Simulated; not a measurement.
# Li2S2Rb2, PBE0: a self-consistent calculation at fixed positions

Program: an electronic-structure code (development build), plane waves with its own PAW datasets. The cell is strained, with displaced atoms. It was generated, and needn't be a real material.

## Input

Lengths are in Å, energies in eV and positions fractional. Keys for the starting density, mixing and convergence are left out.

```yaml
crystal:
  lattice:
    - [4.447633, 0.002013, -0.014826]
    - [0.002013, 4.567655, -0.012101]
    - [-0.024313, -0.019844, 7.311974]
  atoms:
    - { symbol: Li, position: [0.998971, 0.993266, 0.997217] }
    - { symbol: Li, position: [0.511551, 0.486976, 0.00146] }
    - { symbol: S, position: [0.995355, 0.511624, 0.182609] }
    - { symbol: S, position: [0.504729, 0.998033, 0.827473] }
    - { symbol: Rb, position: [0.003783, 0.499916, 0.654736] }
    - { symbol: Rb, position: [0.498086, 0.013515, 0.338142] }
kpoints:
  mp_grid: { grid: [2, 2, 2], shift: [0, 0, 0] }
magnetization:
  spin_polarized: false
scf:
  occupations: { method: fermi_dirac, width: 0.0654 }
hamiltonian:
  pseudopotentials: { kind: paw }
  xc: pbe0
basis:
  ecutwfc: 420
```

## Result

The hybrid ran on the mesh above. Its free energy and density were then corrected to a 4×4×3 mesh, by adding the change that a PBE run showed between the two meshes.

- Free energy: -8761.9831 eV per cell, -1460.3305 eV per atom (its zero depends on the PAW datasets)
- Valence electrons: 36
- k-points at the start of the run: 8
- Spin: not polarised

Electrons near each atom are the smooth valence density's integral over a sphere (radii in Å: Li 1.40, S 1.32, Rb 1.40). The spheres may overlap, only waves up to 11 Å⁻¹ are summed, and the values aren't ionic charges.

| Atom | Electrons |
|---|---|
| Li 1 | 2.68 |
| Li 2 | 2.68 |
| S 3 | 5.31 |
| S 4 | 5.31 |
| Rb 5 | 7.47 |
| Rb 6 | 7.48 |

Long-wave Fourier components of the smooth valence density, as the integral over the cell of the density times exp(-iG·r), in electrons:

| h k l | d, Å | Re | Im |
|---|---|---|---|
| 0 0 1 | 7.312 | 1.85 | -0.33 |
| 0 1 0 | 4.568 | 0.00 | -0.23 |
| 1 0 0 | 4.448 | 0.00 | 0.23 |
| 0 1 -1 | 3.883 | 0.61 | 2.33 |
| 0 1 1 | 3.865 | 0.27 | -1.73 |
| 1 0 -1 | 3.811 | -0.47 | -1.79 |
| 1 0 1 | 3.789 | -0.35 | 2.54 |
| 0 0 2 | 3.656 | -4.69 | 0.14 |
| 1 1 0 | 3.188 | -11.2 | 0.73 |
| 1 -1 0 | 3.185 | -11.2 | -0.87 |
| 1 1 -1 | 2.931 | 5.65 | -0.21 |
| 1 -1 -1 | 2.921 | 6.59 | -0.41 |
| 1 -1 1 | 2.919 | 5.10 | -0.10 |
| 1 1 1 | 2.913 | 6.09 | 0.14 |

This state isn't known to be the ground state.
